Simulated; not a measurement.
# Pt3Li3Hf3B6, PBE: a self-consistent calculation at fixed positions

Program: an electronic-structure code (development build), plane waves with its own PAW datasets. The cell is a stack of two films. It was generated, and needn't be a real material.

## Input

Lengths are in Å, energies in eV and positions fractional. Keys for the starting density, mixing and convergence are left out.

```yaml
crystal:
  lattice:
    - [3.435921, -0.01361, -0.050078]
    - [0.0117, -2.952446, 0.039148]
    - [-0.254544, -0.231473, 17.7187]
  atoms:
    - { symbol: Pt, position: [0.344189, 0.457293, 0.101853] }
    - { symbol: Pt, position: [0.343392, 0.406734, 0.258866] }
    - { symbol: Pt, position: [0.347829, 0.402238, 0.40289] }
    - { symbol: Li, position: [0.870364, 0.910403, 0.034154] }
    - { symbol: Li, position: [0.835896, 0.940742, 0.177582] }
    - { symbol: Li, position: [0.871906, 0.930992, 0.332035] }
    - { symbol: Hf, position: [0.937568, 0.918667, 0.540878] }
    - { symbol: Hf, position: [0.978204, 0.389224, 0.716467] }
    - { symbol: Hf, position: [0.975521, 0.966678, 0.886919] }
    - { symbol: B, position: [0.44889, 0.383592, 0.504189] }
    - { symbol: B, position: [0.474297, 0.92131, 0.665952] }
    - { symbol: B, position: [0.463641, 0.405466, 0.835735] }
    - { symbol: B, position: [0.474829, 0.430973, 0.609028] }
    - { symbol: B, position: [0.431029, 0.913762, 0.771184] }
    - { symbol: B, position: [0.442808, 0.404861, 0.936226] }
kpoints:
  mp_grid: { grid: [5, 6, 1], shift: [0.0, 0.5, 0.0] }
magnetization:
  spin_polarized: false
scf:
  occupations: { method: fermi_dirac }
  lower_state_search: "off"
hamiltonian:
  pseudopotentials: { kind: paw }
  xc: pbe
basis:
  ecutwfc: 420
```

## Result

- Free energy: -86287.6511 eV per cell, -5752.5101 eV per atom (its zero depends on the PAW datasets)
- Energy extrapolated to zero smearing: -86287.5634 eV per cell
- Valence electrons: 159
- k-points at the start of the run: 15
- Spin: not polarised

Electrons near each atom are the smooth valence density's integral over a sphere (radii in Å: Pt 1.40, Li 1.40, Hf 1.40, B 1.15). The spheres may overlap, only waves up to 11 Å⁻¹ are summed, and the values aren't ionic charges.

| Atom | Electrons |
|---|---|
| Pt 1 | 16.91 |
| Pt 2 | 16.98 |
| Pt 3 | 17.27 |
| Li 4 | 3.17 |
| Li 5 | 3.21 |
| Li 6 | 3.41 |
| Hf 7 | 24.32 |
| Hf 8 | 24.44 |
| Hf 9 | 24.43 |
| B 10 | 3.64 |
| B 11 | 3.29 |
| B 12 | 3.26 |
| B 13 | 3.22 |
| B 14 | 3.19 |
| B 15 | 2.86 |

Long-wave Fourier components of the smooth valence density, as its integral over the cell times exp(-iG·r), in electrons:

| h k l | d, Å | Re | Im |
|---|---|---|---|
| 0 0 1 | 17.708 | -11.4 | 15.1 |
| 0 0 2 | 8.854 | -4.24 | 2.64 |
| 0 0 3 | 5.903 | -13.2 | 4.17 |
| 0 0 4 | 4.427 | -4.56 | 0.61 |
| 0 0 5 | 3.542 | -41.7 | 8.74 |
| 1 0 0 | 3.435 | 28.6 | -15.5 |
| 1 0 -1 | 3.390 | 19.3 | -44.1 |
| 1 0 1 | 3.354 | -26.4 | 37.5 |
| 1 0 -2 | 3.234 | -0.60 | 5.95 |
| 1 0 2 | 3.171 | 6.38 | 8.55 |
| 1 0 -3 | 3.007 | 3.58 | -19.8 |
| 0 1 0 | 2.952 | -6.56 | -13.3 |
| 0 0 6 | 2.951 | -34.3 | -43.9 |
| 1 0 3 | 2.932 | -21.1 | 11.3 |

This state isn't known to be the ground state.
